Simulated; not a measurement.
# Sb4S4I4, PBE: a self-consistent calculation at fixed positions

Program: an electronic-structure code (development build), plane waves with its own PAW datasets. The cell is a known structure type with other elements put in, then strained and with its atoms displaced. It was generated, and needn't be a real material.

## Input

Lengths are in Å, energies in eV and positions fractional. Keys for the starting density, mixing and convergence are left out.

```yaml
crystal:
  lattice:
    - [8.398778, -0.000474, -0.000617]
    - [-0.000225, 3.975129, 0.002616]
    - [-0.000738, 0.0066, 10.03359]
  atoms:
    - { symbol: Sb, position: [0.115039, 0.192181, 0.144372] }
    - { symbol: Sb, position: [0.373122, 0.730498, 0.601975] }
    - { symbol: Sb, position: [0.597861, 0.195944, 0.352627] }
    - { symbol: Sb, position: [0.927578, 0.769459, 0.873552] }
    - { symbol: S, position: [0.818686, 0.18067, 0.042373] }
    - { symbol: S, position: [0.651591, 0.787654, 0.549283] }
    - { symbol: S, position: [0.357064, 0.227993, 0.435716] }
    - { symbol: S, position: [0.1714, 0.811541, 0.941245] }
    - { symbol: I, position: [0.558374, 0.222832, 0.81559] }
    - { symbol: I, position: [0.976762, 0.844741, 0.325297] }
    - { symbol: I, position: [0.999981, 0.28482, 0.667557] }
    - { symbol: I, position: [0.500787, 0.701922, 0.180003] }
kpoints:
  mp_grid: { grid: [2, 5, 2], shift: [0.5, 0.5, 0.0] }
magnetization:
  spin_polarized: false
scf:
  occupations: { method: fermi_dirac }
  lower_state_search: "off"
hamiltonian:
  pseudopotentials: { kind: paw }
  xc: pbe
basis:
  ecutwfc: 420
```

## Result

- Free energy: -59597.2685 eV per cell, -4966.4390 eV per atom (its zero depends on the PAW datasets)
- Energy extrapolated to zero smearing: -59597.2664 eV per cell
- Valence electrons: 152
- k-points at the start of the run: 10
- Spin: not polarised

Electrons near each atom are the smooth valence density's integral over a sphere (radii in Å: Sb 1.40, S 1.32, I 1.40). The spheres may overlap, only waves up to 11 Å⁻¹ are summed, and the values aren't ionic charges.

| Atom | Electrons |
|---|---|
| Sb 1 | 13.00 |
| Sb 2 | 12.97 |
| Sb 3 | 13.30 |
| Sb 4 | 13.25 |
| S 5 | 5.24 |
| S 6 | 5.33 |
| S 7 | 5.58 |
| S 8 | 5.50 |
| I 9 | 15.05 |
| I 10 | 15.18 |
| I 11 | 15.13 |
| I 12 | 15.17 |

Long-wave Fourier components of the smooth valence density, as its integral over the cell times exp(-iG·r), in electrons:

| h k l | d, Å | Re | Im |
|---|---|---|---|
| 0 0 1 | 10.034 | -3.02 | -3.85 |
| 1 0 0 | 8.399 | 0.99 | 3.52 |
| 1 0 -1 | 6.441 | 13.8 | -2.07 |
| 1 0 1 | 6.440 | 9.36 | 7.64 |
| 0 0 2 | 5.017 | -22.4 | 0.65 |
| 1 0 -2 | 4.307 | 21.9 | -6.40 |
| 1 0 2 | 4.307 | -22.4 | -4.82 |
| 2 0 0 | 4.199 | 51.6 | -6.85 |
| 0 1 0 | 3.975 | 14.3 | -1.16 |
| 2 0 -1 | 3.874 | 12.1 | -5.94 |
| 2 0 1 | 3.874 | -14.9 | -9.89 |
| 0 1 1 | 3.697 | 7.77 | -8.11 |
| 0 1 -1 | 3.694 | -5.73 | 8.62 |
| 1 -1 0 | 3.593 | 3.00 | 2.22 |

This state isn't known to be the ground state.
